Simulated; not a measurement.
# PbTi2, a composed functional: a self-consistent calculation at fixed positions

Program: an electronic-structure code (development build), plane waves with its own PAW datasets. The cell is a known structure type with other elements put in, at an estimated volume. It was generated, and needn't be a real material.

## Input

Lengths are in Å, energies in eV and positions fractional. Keys for the starting density, mixing and convergence are left out.

```yaml
crystal:
  lattice:
    - [0.0, 3.33683248, 3.33683248]
    - [3.33683248, 0.0, 3.33683248]
    - [3.33683248, 3.33683248, 0.0]
  atoms:
    - { symbol: Pb, position: [0.0, 0.0, 0.0] }
    - { symbol: Ti, position: [0.25, 0.25, 0.25] }
    - { symbol: Ti, position: [0.75, 0.75, 0.75] }
kpoints:
  mp_grid: { grid: [5, 5, 5], shift: [0.0, 0.0, 0.0] }
magnetization:
  spin_polarized: false
scf:
  occupations: { method: fermi_dirac }
  lower_state_search: "off"
hamiltonian:
  pseudopotentials: { kind: paw }
  xc: { exchange: r2scan, correlation: pbe }
basis:
  ecutwfc: 500
```

## Result

- Free energy: -16926.1984 eV per cell, -5642.0661 eV per atom (its zero depends on the PAW datasets)
- Energy extrapolated to zero smearing: -16926.1283 eV per cell
- Valence electrons: 38
- k-points at the start of the run: 10
- Spin: not polarised

Electrons near each atom are the smooth valence density's integral over a sphere (radii in Å: Pb 1.40, Ti 1.40). The spheres may overlap, only waves up to 11 Å⁻¹ are summed, and the values aren't ionic charges.

| Atom | Electrons |
|---|---|
| Pb 1 | 12.37 |
| Ti 2 | 10.57 |
| Ti 3 | 10.57 |

Long-wave Fourier components of the smooth valence density, as its integral over the cell times exp(-iG·r), in electrons:

| h k l | d, Å | Re | Im |
|---|---|---|---|
| 0 0 1 | 3.853 | 9.37 | 0.00 |
| 0 1 0 | 3.853 | 9.37 | 0.00 |
| 1 0 0 | 3.853 | 9.37 | 0.00 |
| 1 1 1 | 3.853 | 9.37 | 0.00 |
| 0 1 1 | 3.337 | -7.22 | 0.00 |
| 1 0 1 | 3.337 | -7.22 | 0.00 |
| 1 1 0 | 3.337 | -7.22 | 0.00 |
| 0 1 -1 | 2.360 | 17.2 | 0.00 |
| 1 0 -1 | 2.360 | 17.2 | 0.00 |
| 1 1 2 | 2.360 | 17.2 | 0.00 |
| 1 2 1 | 2.360 | 17.2 | 0.00 |
| 1 -1 0 | 2.360 | 17.2 | 0.00 |
| 2 1 1 | 2.360 | 17.2 | 0.00 |
| 0 1 2 | 2.012 | 4.18 | 0.00 |

This state isn't known to be the ground state.
